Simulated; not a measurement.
# Tb2O4, PBE +U: a self-consistent calculation at fixed positions

Program: an electronic-structure code (development build), plane waves with its own PAW datasets. The cell is a known structure type with other elements put in, at an estimated volume. It was generated, and needn't be a real material.

## Input

Lengths are in Å, energies in eV and positions fractional. Keys for the starting density, mixing and convergence are left out.

```yaml
crystal:
  lattice:
    - [2.60340442, 2.60340442, 0.0]
    - [-2.60340442, 2.60340442, 0.0]
    - [0.0, 0.0, 5.20680884]
  atoms:
    - { symbol: Tb, position: [0.0, 0.0, 0.0], spin: 7.0 }
    - { symbol: Tb, position: [0.5, 0.5, 0.5], spin: -7.0 }
    - { symbol: O, position: [0.5, 0.0, 0.25] }
    - { symbol: O, position: [0.0, 0.5, 0.75] }
    - { symbol: O, position: [0.5, 0.0, 0.75] }
    - { symbol: O, position: [0.0, 0.5, 0.25] }
kpoints:
  mp_grid: { grid: [5, 5, 4], shift: [0.5, 0.5, 0.5] }
magnetization:
  spin_polarized: true
scf:
  occupations: { method: fermi_dirac, width: 0.0232 }
hamiltonian:
  pseudopotentials: { kind: paw }
  xc: pbe
  hubbard:
    projectors: all-electron-ortho-atomic
    sites: [{ species: Tb, l: f, u_eff: 2.48 }]
basis:
  ecutwfc: 420
```

## Result

- Free energy: -22163.7540 eV per cell, -3693.9590 eV per atom (its zero depends on the PAW datasets)
- Energy extrapolated to zero smearing: -22163.7540 eV per cell
- Valence electrons: 62
- k-points at the start of the run: 12
- Spin: collinear
- Total spin moment of the cell: about 0.0 μB

Electrons near each atom are the smooth valence density's integral over a sphere (radii in Å: Tb 1.40, O 0.95). The spheres may overlap, only waves up to 11 Å⁻¹ are summed, and the values aren't ionic charges. The spin moments are the program's own, from other spheres that don't overlap.

| Atom | Electrons | Spin moment, μB |
|---|---|---|
| Tb 1 | 16.95 | 6.33 |
| Tb 2 | 16.95 | -6.33 |
| O 3 | 5.74 | 0.00 |
| O 4 | 5.74 | 0.00 |
| O 5 | 5.74 | 0.00 |
| O 6 | 5.74 | 0.00 |

Long-wave Fourier components of the smooth valence density, as its integral over the cell times exp(-iG·r), in electrons:

| h k l | d, Å | Re | Im |
|---|---|---|---|
| 0 1 1 | 3.006 | 22.9 | 0.00 |
| 0 1 -1 | 3.006 | 22.9 | 0.00 |
| 1 0 1 | 3.006 | 22.9 | 0.00 |
| 1 0 -1 | 3.006 | 22.9 | 0.00 |
| 0 0 2 | 2.603 | 3.77 | 0.00 |
| 1 1 0 | 2.603 | 3.78 | 0.00 |
| 1 -1 0 | 2.603 | 3.78 | 0.00 |
| 0 2 0 | 1.841 | 23.9 | 0.00 |
| 1 1 2 | 1.841 | 23.9 | 0.00 |
| 1 1 -2 | 1.841 | 23.9 | 0.00 |
| 1 -1 2 | 1.841 | 23.9 | 0.00 |
| 1 -1 -2 | 1.841 | 23.9 | 0.00 |
| 2 0 0 | 1.841 | 23.9 | 0.00 |
| 0 1 3 | 1.570 | 9.86 | 0.00 |

This state isn't known to be the ground state. An open f shell has many self-consistent states, and a run often ends in a higher one.
